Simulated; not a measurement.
# SnMnF6, r2SCAN +U with spin-orbit coupling: a self-consistent calculation at fixed positions

Program: an electronic-structure code (development build), plane waves with its own PAW datasets. The cell matches entry 1537431 of the Crystallography Open Database, at 0.978 times its volume per atom.

## Input

Lengths are in Å, energies in eV and positions fractional. Keys for the starting density, mixing and convergence are left out.

```yaml
crystal:
  lattice:
    - [2.684627, 4.649903, 0.0]
    - [-2.684627, 4.649903, 0.0]
    - [0.0, -3.099935, 4.676511]
  atoms:
    - { symbol: Sn, position: [0.0, 0.0, 0.0] }
    - { symbol: Mn, position: [0.5, 0.5, 0.5], spin: 4.5, spin_axis: [0.5, 0.86603, 0.0] }
    - { symbol: F, position: [0.421, 0.809, 0.249] }
    - { symbol: F, position: [0.019, 0.421, 0.249] }
    - { symbol: F, position: [0.809, 0.019, 0.249] }
    - { symbol: F, position: [0.579, 0.191, 0.751] }
    - { symbol: F, position: [0.981, 0.579, 0.751] }
    - { symbol: F, position: [0.191, 0.981, 0.751] }
kpoints:
  mp_grid: { grid: [4, 4, 4], shift: [0.0, 0.0, 0.5] }
magnetization:
  noncollinear: true
  spin_orbit: true
scf:
  occupations: { method: gaussian, width: 0.0379 }
hamiltonian:
  pseudopotentials: { kind: paw_fr }
  xc: r2scan
  hubbard:
    projectors: all-electron-ortho-atomic
    sites: [{ species: Mn, l: d, u_eff: 4.84 }]
basis:
  ecutwfc: 500
```

## Result

- Free energy: -14792.4121 eV per cell, -1849.0515 eV per atom (its zero depends on the PAW datasets)
- Energy extrapolated to zero smearing: -14792.4121 eV per cell
- Valence electrons: 71
- k-points at the start of the run: 32
- Spin: spinor wavefunctions
- Total spin moment of the cell: about (2.5, 4.3, 0.0) μB

Electrons near each atom are the smooth valence density's integral over a sphere (radii in Å: Sn 1.40, Mn 1.40, F 0.96). The spheres may overlap, only waves up to 11 Å⁻¹ are summed, and the values aren't ionic charges. The spin moments are the program's own, under a smooth weight round each atom that overlaps its neighbours', so an atom can show some of a neighbour's spin and they needn't add up to the total.

| Atom | Electrons | Spin moment (x, y, z), μB |
|---|---|---|
| Sn 1 | 12.47 | 0.00, 0.00, 0.00 |
| Mn 2 | 13.28 | 2.22, 3.85, 0.00 |
| F 3 | 6.71 | 0.02, 0.03, 0.00 |
| F 4 | 6.71 | 0.02, 0.03, 0.00 |
| F 5 | 6.71 | 0.02, 0.03, 0.00 |
| F 6 | 6.71 | 0.02, 0.03, 0.00 |
| F 7 | 6.71 | 0.02, 0.03, 0.00 |
| F 8 | 6.71 | 0.02, 0.03, 0.00 |

Eigenvalues of the Hubbard occupation matrices (spin and orbital together):

- Mn 2 3d: 0.01 0.01 0.01 0.03 0.03 1.00 1.00 1.00 1.00 1.00

Long-wave Fourier components of the smooth valence density, as its integral over the cell times exp(-iG·r), in electrons:

| h k l | d, Å | Re | Im |
|---|---|---|---|
| 0 0 1 | 4.676 | -1.54 | 0.00 |
| 0 1 0 | 4.414 | 4.22 | 0.00 |
| 1 0 0 | 4.414 | 4.22 | 0.00 |
| 1 1 -1 | 4.414 | 4.22 | 0.00 |
| 0 1 -1 | 3.876 | 16.7 | 0.00 |
| 1 0 -1 | 3.876 | 16.7 | 0.00 |
| 1 1 0 | 3.876 | 16.7 | 0.00 |
| 0 1 1 | 2.800 | 21.0 | 0.00 |
| 1 0 1 | 2.800 | 21.0 | 0.00 |
| 1 1 -2 | 2.800 | 21.0 | 0.00 |
| 1 -1 0 | 2.685 | 3.19 | 0.00 |
| 1 2 -1 | 2.685 | 3.19 | 0.00 |
| 2 1 -1 | 2.685 | 3.19 | 0.00 |
| 0 1 -2 | 2.402 | -6.98 | 0.00 |

This state isn't known to be the ground state.
